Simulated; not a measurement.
# Pb2Br2F2, a composed functional: a self-consistent calculation at fixed positions

Program: an electronic-structure code (development build), plane waves with its own PAW datasets. The cell is strained, with displaced atoms. It was generated, and needn't be a real material.

## Input

Lengths are in Å, energies in eV and positions fractional. Keys for the starting density, mixing and convergence are left out.

```yaml
crystal:
  lattice:
    - [3.928915, 0.038897, 0.064724]
    - [0.038897, 4.362192, 0.029754]
    - [0.117524, 0.054026, 7.899448]
  atoms:
    - { symbol: Pb, position: [0.032733, 0.47229, 0.208085] }
    - { symbol: Pb, position: [0.592736, 0.99456, 0.771014] }
    - { symbol: Br, position: [0.011771, 0.521136, 0.624828] }
    - { symbol: Br, position: [0.47299, 0.927563, 0.361151] }
    - { symbol: F, position: [0.532556, 0.441916, 0.976229] }
    - { symbol: F, position: [0.059979, 0.057789, 0.997603] }
kpoints:
  mp_grid: { grid: [5, 4, 3], shift: [0.5, 0.5, 0.0] }
magnetization:
  spin_polarized: false
scf:
  occupations: { method: fermi_dirac }
  lower_state_search: "off"
hamiltonian:
  pseudopotentials: { kind: paw }
  xc: { exchange: slater, correlation: lda }
basis:
  ecutwfc: 420
```

## Result

- Free energy: -30183.0896 eV per cell, -5030.5149 eV per atom (its zero depends on the PAW datasets)
- Energy extrapolated to zero smearing: -30183.0896 eV per cell
- Valence electrons: 56
- k-points at the start of the run: 30
- Spin: not polarised

Electrons near each atom are the smooth valence density's integral over a sphere (radii in Å: Pb 1.40, Br 1.40, F 0.96). The spheres may overlap, only waves up to 11 Å⁻¹ are summed, and the values aren't ionic charges.

| Atom | Electrons |
|---|---|
| Pb 1 | 11.73 |
| Pb 2 | 11.75 |
| Br 3 | 6.07 |
| Br 4 | 6.06 |
| F 5 | 6.60 |
| F 6 | 6.61 |

Long-wave Fourier components of the smooth valence density, as its integral over the cell times exp(-iG·r), in electrons:

| h k l | d, Å | Re | Im |
|---|---|---|---|
| 0 0 1 | 7.896 | 10.1 | 1.08 |
| 0 1 0 | 4.361 | -0.29 | -3.22 |
| 0 0 2 | 3.948 | -5.70 | -0.30 |
| 1 0 0 | 3.927 | 1.06 | 1.19 |
| 0 1 1 | 3.839 | -1.02 | 4.96 |
| 0 1 -1 | 3.796 | -0.09 | -17.4 |
| 1 0 1 | 3.561 | -6.10 | -10.9 |
| 1 0 -1 | 3.473 | 7.42 | 10.3 |
| 0 1 2 | 2.946 | -1.92 | 6.11 |
| 1 1 0 | 2.946 | -9.11 | 0.15 |
| 0 1 -2 | 2.908 | -0.14 | -12.2 |
| 1 -1 0 | 2.892 | -7.82 | 4.39 |
| 1 0 2 | 2.829 | -1.55 | -14.6 |
| 1 1 1 | 2.789 | 4.63 | -0.17 |

This state isn't known to be the ground state.
